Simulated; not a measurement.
# Mg4N8Be8As, a composed functional: a self-consistent calculation at fixed positions

Program: an electronic-structure code (development build), plane waves with its own PAW datasets. The cell is a crystal's, with a point defect. It was generated, and needn't be a real material. It carries a charge of -1 e.

## Input

Lengths are in Å, energies in eV and positions fractional. Keys for the starting density, mixing and convergence are left out.

```yaml
crystal:
  lattice:
    - [1.571092, 2.682651, -5.331688]
    - [-3.17599, 5.450151, 0.032863]
    - [1.609067, 2.769907, 5.386608]
  atoms:
    - { symbol: Mg, position: [0.013341, 0.998561, 0.006431] }
    - { symbol: Mg, position: [0.004673, 0.494334, 0.00483] }
    - { symbol: Mg, position: [0.493085, 0.005601, 0.500144] }
    - { symbol: Mg, position: [0.509138, 0.494734, 0.496386] }
    - { symbol: "N", position: [0.033073, 0.173003, 0.302273] }
    - { symbol: "N", position: [0.016887, 0.664327, 0.294806] }
    - { symbol: "N", position: [0.518779, 0.174752, 0.804143] }
    - { symbol: "N", position: [0.518687, 0.676083, 0.800735] }
    - { symbol: "N", position: [0.471009, 0.33619, 0.199428] }
    - { symbol: "N", position: [0.476653, 0.839875, 0.179789] }
    - { symbol: "N", position: [0.960511, 0.33186, 0.695006] }
    - { symbol: "N", position: [0.968879, 0.834724, 0.691769] }
    - { symbol: Be, position: [0.354831, 0.158333, 0.967755] }
    - { symbol: Be, position: [0.347982, 0.663137, 0.972355] }
    - { symbol: Be, position: [0.86576, 0.162278, 0.483557] }
    - { symbol: Be, position: [0.856241, 0.662249, 0.483072] }
    - { symbol: Be, position: [0.150448, 0.330661, 0.528691] }
    - { symbol: Be, position: [0.142894, 0.834097, 0.522604] }
    - { symbol: Be, position: [0.646952, 0.337959, 0.024218] }
    - { symbol: Be, position: [0.6465, 0.839409, 0.022736] }
    - { symbol: As, position: [0.267217, 0.492038, 0.80207] }
kpoints:
  mp_grid: { grid: [4, 4, 4], shift: [0.5, 0.0, 0.0] }
magnetization:
  spin_polarized: false
scf:
  occupations: { method: fermi_dirac, width: 0.089 }
  lower_state_search: "off"
hamiltonian:
  pseudopotentials: { kind: paw }
  xc: { exchange: { b88: 0.62, rpbe: 0.38 }, correlation: lda }
total_charge: -1
basis:
  ecutwfc: 420
```

## Result

- Free energy: -16548.5720 eV per cell, -788.0272 eV per atom (its zero depends on the PAW datasets)
- Energy extrapolated to zero smearing: -16548.5165 eV per cell
- Valence electrons: 112
- k-points at the start of the run: 32
- Spin: not polarised

Electrons near each atom are the smooth valence density's integral over a sphere (radii in Å: Mg 1.40, N 1.02, Be 1.31, As 1.40). The spheres may overlap, only waves up to 11 Å⁻¹ are summed, and the values aren't ionic charges.

| Atom | Electrons |
|---|---|
| Mg 1 | 9.16 |
| Mg 2 | 9.30 |
| Mg 3 | 9.21 |
| Mg 4 | 9.20 |
| N 5 | 5.01 |
| N 6 | 5.00 |
| N 7 | 5.07 |
| N 8 | 5.05 |
| N 9 | 5.08 |
| N 10 | 5.04 |
| N 11 | 5.05 |
| N 12 | 5.06 |
| Be 13 | 3.54 |
| Be 14 | 4.13 |
| Be 15 | 2.76 |
| Be 16 | 3.05 |
| Be 17 | 3.05 |
| Be 18 | 3.03 |
| Be 19 | 3.39 |
| Be 20 | 2.99 |
| As 21 | 16.16 |

Long-wave Fourier components of the smooth valence density, as the integral over the cell of the density times exp(-iG·r), in electrons:

| h k l | d, Å | Re | Im |
|---|---|---|---|
| 0 1 0 | 5.489 | -13.1 | -1.65 |
| 1 0 -1 | 5.359 | 7.73 | -3.48 |
| 0 0 1 | 4.916 | 4.47 | 11.7 |
| 0 1 1 | 4.891 | -3.45 | -10.9 |
| 1 0 0 | 4.860 | -1.47 | -13.4 |
| 1 1 0 | 4.827 | 0.04 | 11.6 |
| 1 -1 -1 | 3.838 | 11.3 | 4.02 |
| 1 1 -1 | 3.830 | 10.8 | 1.95 |
| 1 1 1 | 3.156 | -10.0 | 4.08 |
| 0 1 -1 | 3.053 | -3.48 | 10.1 |
| 1 -1 0 | 3.041 | 1.59 | 8.75 |
| 0 2 1 | 3.034 | 2.13 | 9.42 |
| 1 2 0 | 3.017 | -0.71 | -11.1 |
| 1 0 -2 | 3.014 | -6.22 | 9.58 |

This state isn't known to be the ground state.
